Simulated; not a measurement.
# Mo2As4, HSE06: a self-consistent calculation at fixed positions

Program: an electronic-structure code (development build), plane waves with its own PAW datasets. The cell is strained, with displaced atoms. It was generated, and needn't be a real material.

## Input

Lengths are in Å, energies in eV and positions fractional. Keys for the starting density, mixing and convergence are left out.

```yaml
crystal:
  lattice:
    - [0.003503, 3.120981, 0.005934]
    - [4.679238, -1.555679, 0.065764]
    - [-0.875228, 1.547597, -6.73707]
  atoms:
    - { symbol: Mo, position: [0.903474, 0.389956, 0.708074], spin: 2.0 }
    - { symbol: Mo, position: [0.1137, 0.584658, 0.283363], spin: 2.0 }
    - { symbol: As, position: [0.168881, 0.269513, 0.953113], spin: 0.0 }
    - { symbol: As, position: [0.83116, 0.757127, 0.030686], spin: 0.0 }
    - { symbol: As, position: [0.546856, 0.813932, 0.603281], spin: 0.0 }
    - { symbol: As, position: [0.393843, 0.199255, 0.37282], spin: 0.0 }
kpoints:
  mp_grid: { grid: [4, 2, 2], shift: [0, 0, 0] }
magnetization:
  spin_polarized: true
scf:
  occupations: { method: fermi_dirac }
hamiltonian:
  pseudopotentials: { kind: paw }
  xc: hse06
basis:
  ecutwfc: 420
```

## Result

The hybrid ran on the mesh above. Its free energy and density were then corrected to a 6×4×3 mesh, by adding the change that a PBE run showed between the two meshes.

- Free energy: -29345.5243 eV per cell, -4890.9207 eV per atom (its zero depends on the PAW datasets)
- Valence electrons: 88
- k-points at the start of the run: 12
- Spin: collinear
- Total spin moment of the cell: about -0.3 μB

Electrons near each atom are the smooth valence density's integral over a sphere (radii in Å: Mo 1.40, As 1.40). The spheres may overlap, only waves up to 11 Å⁻¹ are summed, and the values aren't ionic charges. The spin moments are the program's own, from other spheres that don't overlap.

| Atom | Electrons | Spin moment, μB |
|---|---|---|
| Mo 1 | 12.98 | -0.21 |
| Mo 2 | 12.93 | -0.06 |
| As 3 | 14.57 | 0.01 |
| As 4 | 14.34 | 0.00 |
| As 5 | 14.16 | 0.02 |
| As 6 | 14.25 | 0.01 |

Long-wave Fourier components of the smooth valence density, as its integral over the cell times exp(-iG·r), in electrons:

| h k l | d, Å | Re | Im |
|---|---|---|---|
| 0 0 1 | 6.726 | 0.33 | -0.33 |
| 0 1 0 | 4.633 | -9.75 | -1.71 |
| 0 1 -1 | 4.100 | -5.54 | -0.48 |
| 0 1 1 | 3.583 | -1.62 | 0.62 |
| 0 0 2 | 3.363 | 6.08 | 1.53 |
| 0 1 -2 | 2.929 | -12.0 | 5.57 |
| 1 0 0 | 2.920 | 4.36 | -3.88 |
| 1 -1 1 | 2.913 | 3.80 | -2.99 |
| 1 -1 0 | 2.862 | 4.28 | 3.92 |
| 1 0 1 | 2.861 | 8.58 | 2.82 |
| 0 1 2 | 2.553 | 30.9 | 2.83 |
| 1 0 -1 | 2.528 | 26.9 | 1.24 |
| 1 -1 2 | 2.518 | 36.1 | 7.27 |
| 1 -1 -1 | 2.421 | 28.0 | 1.67 |

This state isn't known to be the ground state.
